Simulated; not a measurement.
# N6Zn2Li2Nb4, a composed functional: a self-consistent calculation at fixed positions

Program: an electronic-structure code (development build), plane waves with its own PAW datasets. The cell is a stack of two films. It was generated, and needn't be a real material.

## Input

Lengths are in Å, energies in eV and positions fractional. Keys for the starting density, mixing and convergence are left out.

```yaml
crystal:
  lattice:
    - [3.407849, 0.035934, 0.043445]
    - [1.672805, -2.956738, 0.004719]
    - [0.215555, 0.097415, 16.904987]
  atoms:
    - { symbol: "N", position: [0.87073, 0.537078, 0.089548] }
    - { symbol: "N", position: [0.208216, 0.865615, 0.267114] }
    - { symbol: Zn, position: [0.558277, 0.175931, 0.032788] }
    - { symbol: Zn, position: [0.929604, 0.487563, 0.217819] }
    - { symbol: Li, position: [0.230333, 0.820856, 0.129311] }
    - { symbol: Li, position: [0.539738, 0.166683, 0.303517] }
    - { symbol: Nb, position: [0.994808, 0.701326, 0.398068] }
    - { symbol: Nb, position: [0.222493, 0.094545, 0.547462] }
    - { symbol: Nb, position: [0.624939, 0.373135, 0.708039] }
    - { symbol: Nb, position: [0.930806, 0.735512, 0.869786] }
    - { symbol: "N", position: [0.629887, 0.383627, 0.475488] }
    - { symbol: "N", position: [0.910361, 0.722146, 0.629424] }
    - { symbol: "N", position: [0.219971, 0.042802, 0.783863] }
    - { symbol: "N", position: [0.54788, 0.460213, 0.949067] }
kpoints:
  mp_grid: { grid: [6, 6, 1], shift: [0.5, 0.0, 0.0] }
magnetization:
  spin_polarized: false
scf:
  occupations: { method: fermi_dirac, width: 0.1139 }
hamiltonian:
  pseudopotentials: { kind: paw }
  xc: { exchange: slater, correlation: lda }
basis:
  ecutwfc: 420
```

## Result

- Free energy: -26911.8344 eV per cell, -1922.2739 eV per atom (its zero depends on the PAW datasets)
- Energy extrapolated to zero smearing: -26911.6837 eV per cell
- Valence electrons: 112
- k-points at the start of the run: 18
- Spin: not polarised

Electrons near each atom are the smooth valence density's integral over a sphere (radii in Å: N 1.02, Zn 1.40, Li 1.40, Nb 1.40). The spheres may overlap, only waves up to 11 Å⁻¹ are summed, and the values aren't ionic charges.

| Atom | Electrons |
|---|---|
| N 1 | 4.70 |
| N 2 | 4.74 |
| Zn 3 | 12.06 |
| Zn 4 | 11.63 |
| Li 5 | 3.64 |
| Li 6 | 3.99 |
| Nb 7 | 11.24 |
| Nb 8 | 11.21 |
| Nb 9 | 11.18 |
| Nb 10 | 11.04 |
| N 11 | 4.77 |
| N 12 | 4.74 |
| N 13 | 4.74 |
| N 14 | 4.82 |

Long-wave Fourier components of the smooth valence density, as its integral over the cell times exp(-iG·r), in electrons:

| h k l | d, Å | Re | Im |
|---|---|---|---|
| 0 0 1 | 16.900 | -0.77 | 0.36 |
| 0 0 2 | 8.450 | 1.03 | -1.36 |
| 0 0 3 | 5.633 | -0.50 | 0.53 |
| 0 0 4 | 4.225 | 7.23 | -0.11 |
| 0 0 5 | 3.380 | 1.43 | -11.2 |
| 1 0 0 | 2.983 | 8.53 | 7.44 |
| 0 1 0 | 2.974 | -8.75 | -0.99 |
| 1 0 1 | 2.951 | -8.48 | -0.08 |
| 0 1 -1 | 2.935 | -6.70 | -7.52 |
| 1 1 0 | 2.930 | -4.00 | 6.62 |
| 1 0 -1 | 2.924 | -5.87 | 15.9 |
| 0 1 1 | 2.924 | 0.22 | 3.22 |
| 1 1 1 | 2.895 | -2.60 | 15.1 |
| 1 1 -1 | 2.879 | -0.96 | -0.90 |

This state isn't known to be the ground state.
